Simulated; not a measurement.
# Sc2Cu2O6, a composed functional: a self-consistent calculation at fixed positions

Program: an electronic-structure code (development build), plane waves with its own PAW datasets. The cell is a known structure type with other elements put in, at an estimated volume. It was generated, and needn't be a real material.

## Input

Lengths are in Å, energies in eV and positions fractional. Keys for the starting density, mixing and convergence are left out.

```yaml
crystal:
  lattice:
    - [2.64386465, 4.57930625, 0.0]
    - [-2.64386465, 4.57930625, 0.0]
    - [0.0, -3.05286781, 4.72671121]
  atoms:
    - { symbol: Sc, position: [0.2105, 0.2105, 0.6315] }
    - { symbol: Sc, position: [0.7105, 0.7105, 0.1315] }
    - { symbol: Cu, position: [0.0, 0.0, 0.0] }
    - { symbol: Cu, position: [0.5, 0.5, 0.5] }
    - { symbol: O, position: [0.1205, 0.3997, 0.3135] }
    - { symbol: O, position: [0.7933, 0.1205, 0.3135] }
    - { symbol: O, position: [0.3997, 0.7933, 0.3135] }
    - { symbol: O, position: [0.2933, 0.8997, 0.8135] }
    - { symbol: O, position: [0.8997, 0.6205, 0.8135] }
    - { symbol: O, position: [0.6205, 0.2933, 0.8135] }
kpoints:
  mp_grid: { grid: [4, 4, 4], shift: [0.0, 0.0, 0.0] }
magnetization:
  spin_polarized: false
scf:
  occupations: { method: gaussian, width: 0.2351 }
  lower_state_search: "off"
hamiltonian:
  pseudopotentials: { kind: paw }
  xc: { exchange: { rpbe: 0.71, b88: 0.29 }, correlation: pbe }
basis:
  ecutwfc: 420
```

## Result

- Free energy: -20961.2499 eV per cell, -2096.1250 eV per atom (its zero depends on the PAW datasets)
- Energy extrapolated to zero smearing: -20961.1527 eV per cell
- Valence electrons: 96
- k-points at the start of the run: 13
- Spin: not polarised

Electrons near each atom are the smooth valence density's integral over a sphere (radii in Å: Sc 1.40, Cu 1.40, O 0.95). The spheres may overlap, only waves up to 11 Å⁻¹ are summed, and the values aren't ionic charges.

| Atom | Electrons |
|---|---|
| Sc 1 | 9.90 |
| Sc 2 | 9.90 |
| Cu 3 | 18.79 |
| Cu 4 | 18.79 |
| O 5 | 5.64 |
| O 6 | 5.64 |
| O 7 | 5.64 |
| O 8 | 5.64 |
| O 9 | 5.64 |
| O 10 | 5.64 |

Long-wave Fourier components of the smooth valence density, as its integral over the cell times exp(-iG·r), in electrons:

| h k l | d, Å | Re | Im |
|---|---|---|---|
| 0 1 -1 | 3.847 | 20.6 | 10.1 |
| 1 1 0 | 3.847 | 20.6 | -10.1 |
| 1 0 -1 | 3.847 | 20.6 | 10.1 |
| 0 1 1 | 2.803 | 31.2 | 9.56 |
| 1 0 1 | 2.803 | 31.2 | 9.56 |
| 1 1 -2 | 2.803 | 31.2 | -9.56 |
| 1 2 -1 | 2.644 | 26.6 | 0.00 |
| 1 -1 0 | 2.644 | 26.6 | 0.00 |
| 2 1 -1 | 2.644 | 26.6 | 0.00 |
| 0 0 2 | 2.363 | 9.21 | 5.75 |
| 1 2 0 | 2.307 | 16.5 | -6.92 |
| 1 2 -2 | 2.307 | -16.5 | -6.92 |
| 1 -1 1 | 2.307 | 16.5 | -6.92 |
| 1 -1 -1 | 2.307 | -16.5 | -6.92 |

This state isn't known to be the ground state.
